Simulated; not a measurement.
# Al4Rh4, r2SCAN: a self-consistent calculation at fixed positions

Program: an electronic-structure code (development build), plane waves with its own PAW datasets. The cell is a slab in vacuum. It was generated, and needn't be a real material.

## Input

Lengths are in Å, energies in eV and positions fractional. Keys for the starting density, mixing and convergence are left out.

```yaml
crystal:
  lattice:
    - [5.973719, 0.0, 0.0]
    - [-0.07296, 3.150972, 0.0]
    - [0.0, 0.0, 22.05357341]
  atoms:
    - { symbol: Al, position: [0.246634, 0.204004, 0.61457493] }
    - { symbol: Al, position: [0.681418, 0.747547, 0.38542507] }
    - { symbol: Rh, position: [0.461048, 0.204683, 0.44699497], spin: 1.0 }
    - { symbol: Rh, position: [0.47447, 0.74718, 0.55200396], spin: 1.0 }
    - { symbol: Rh, position: [0.998868, 0.264045, 0.4221071], spin: 1.0 }
    - { symbol: Rh, position: [0.908225, 0.750506, 0.58831585], spin: 1.0 }
    - { symbol: Al, position: [0.769946, 0.232619, 0.51723689] }
    - { symbol: Al, position: [0.145679, 0.745155, 0.48800045] }
kpoints:
  mp_grid: { grid: [3, 6, 1], shift: [0.0, 0.5, 0.0] }
magnetization:
  spin_polarized: true
scf:
  occupations: { method: fermi_dirac }
hamiltonian:
  pseudopotentials: { kind: paw }
  xc: r2scan
efield:
  axis: 3
  dipole_correction: true
basis:
  ecutwfc: 500
```

## Result

- Free energy: -27824.2145 eV per cell, -3478.0268 eV per atom (its zero depends on the PAW datasets)
- Energy extrapolated to zero smearing: -27824.1528 eV per cell
- Valence electrons: 80
- k-points at the start of the run: 9
- Spin: collinear, with every site's spin moment under 0.01 μB

Electrons near each atom are the smooth valence density's integral over a sphere (radii in Å: Al 1.40, Rh 1.40). The spheres may overlap, only waves up to 11 Å⁻¹ are summed, and the values aren't ionic charges.

| Atom | Electrons |
|---|---|
| Al 1 | 2.06 |
| Al 2 | 2.11 |
| Rh 3 | 16.43 |
| Rh 4 | 16.51 |
| Rh 5 | 16.47 |
| Rh 6 | 16.39 |
| Al 7 | 2.80 |
| Al 8 | 2.75 |

Long-wave Fourier components of the smooth valence density, as its integral over the cell times exp(-iG·r), in electrons:

| h k l | d, Å | Re | Im |
|---|---|---|---|
| 0 0 1 | 22.054 | -71.2 | 0.95 |
| 0 0 2 | 11.027 | 48.3 | -1.08 |
| 0 0 3 | 7.351 | -19.3 | 0.06 |
| 1 0 0 | 5.972 | -1.08 | 2.48 |
| 1 0 1 | 5.764 | 0.25 | -1.54 |
| 1 0 -1 | 5.764 | 5.68 | -1.64 |
| 0 0 4 | 5.513 | -7.16 | 1.77 |
| 1 0 2 | 5.251 | -2.57 | -0.17 |
| 1 0 -2 | 5.251 | -12.9 | -1.22 |
| 1 0 3 | 4.635 | 6.41 | 1.52 |
| 1 0 -3 | 4.635 | 19.9 | 5.25 |
| 0 0 5 | 4.411 | 25.4 | -3.59 |
| 1 0 4 | 4.051 | -9.90 | -1.83 |
| 1 0 -4 | 4.051 | -23.2 | -8.80 |

This state isn't known to be the ground state.
